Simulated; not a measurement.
# SiNbMnBa3O9, PBE: a self-consistent calculation at fixed positions

Program: an electronic-structure code (development build), plane waves with its own PAW datasets. The cell is a crystal's, with a point defect. It was generated, and needn't be a real material.

## Input

Lengths are in Å, energies in eV and positions fractional. Keys for the starting density, mixing and convergence are left out.

```yaml
crystal:
  lattice:
    - [2.813935, 5.012339, 0.054075]
    - [-2.803785, 5.006484, 0.090761]
    - [-0.045088, 0.102772, 7.283678]
  atoms:
    - { symbol: Si, position: [0.35188, 0.328912, 0.173412] }
    - { symbol: Nb, position: [0.700558, 0.668697, 0.820761] }
    - { symbol: Mn, position: [0.016889, 0.994607, 0.508474] }
    - { symbol: Ba, position: [0.996635, 0.980388, 0.998959] }
    - { symbol: Ba, position: [0.341245, 0.312168, 0.667771] }
    - { symbol: Ba, position: [0.652398, 0.634343, 0.336844] }
    - { symbol: O, position: [0.483616, 0.516727, 0.985448] }
    - { symbol: O, position: [0.986502, 0.520192, 0.002111] }
    - { symbol: O, position: [0.52841, 0.982962, 0.001459] }
    - { symbol: O, position: [0.169253, 0.164142, 0.33315] }
    - { symbol: O, position: [0.6582, 0.162973, 0.322064] }
    - { symbol: O, position: [0.176737, 0.640263, 0.345378] }
    - { symbol: O, position: [0.345342, 0.811101, 0.672967] }
    - { symbol: O, position: [0.792744, 0.858664, 0.672753] }
    - { symbol: O, position: [0.831764, 0.318601, 0.674632] }
kpoints:
  mp_grid: { grid: [4, 4, 3], shift: [0.5, 0.5, 0.0] }
magnetization:
  spin_polarized: false
scf:
  occupations: { method: fermi_dirac, width: 0.0348 }
  lower_state_search: "off"
hamiltonian:
  pseudopotentials: { kind: paw }
  xc: pbe
basis:
  ecutwfc: 420
```

## Result

- Free energy: -32054.4998 eV per cell, -2136.9667 eV per atom (its zero depends on the PAW datasets)
- Energy extrapolated to zero smearing: -32054.4670 eV per cell
- Valence electrons: 116
- k-points at the start of the run: 24
- Spin: not polarised

Electrons near each atom are the smooth valence density's integral over a sphere (radii in Å: Si 1.40, Nb 1.40, Mn 1.40, Ba 1.40, O 0.95). The spheres may overlap, only waves up to 11 Å⁻¹ are summed, and the values aren't ionic charges.

| Atom | Electrons |
|---|---|
| Si 1 | 3.64 |
| Nb 2 | 12.24 |
| Mn 3 | 14.58 |
| Ba 4 | 7.42 |
| Ba 5 | 7.43 |
| Ba 6 | 7.41 |
| O 7 | 5.64 |
| O 8 | 5.70 |
| O 9 | 5.66 |
| O 10 | 5.60 |
| O 11 | 5.66 |
| O 12 | 5.61 |
| O 13 | 5.66 |
| O 14 | 5.82 |
| O 15 | 5.66 |

Long-wave Fourier components of the smooth valence density, as its integral over the cell times exp(-iG·r), in electrons:

| h k l | d, Å | Re | Im |
|---|---|---|---|
| 0 0 1 | 7.281 | -7.04 | 9.05 |
| 1 1 0 | 5.008 | 5.94 | -4.82 |
| 1 0 0 | 4.904 | 5.26 | 7.31 |
| 0 1 0 | 4.895 | 6.51 | 7.58 |
| 1 1 1 | 4.182 | -7.68 | -3.76 |
| 0 1 1 | 4.110 | -21.7 | 3.99 |
| 1 0 1 | 4.073 | -21.2 | 3.86 |
| 1 1 -1 | 4.072 | -21.6 | 4.21 |
| 1 0 -1 | 4.062 | -2.61 | 7.56 |
| 0 1 -1 | 4.016 | -4.48 | 5.82 |
| 0 0 2 | 3.640 | 4.53 | 5.47 |
| 1 1 2 | 2.986 | 14.0 | 0.01 |
| 0 1 2 | 2.957 | 6.17 | -5.33 |
| 1 0 2 | 2.927 | 9.21 | -7.22 |

This state isn't known to be the ground state.
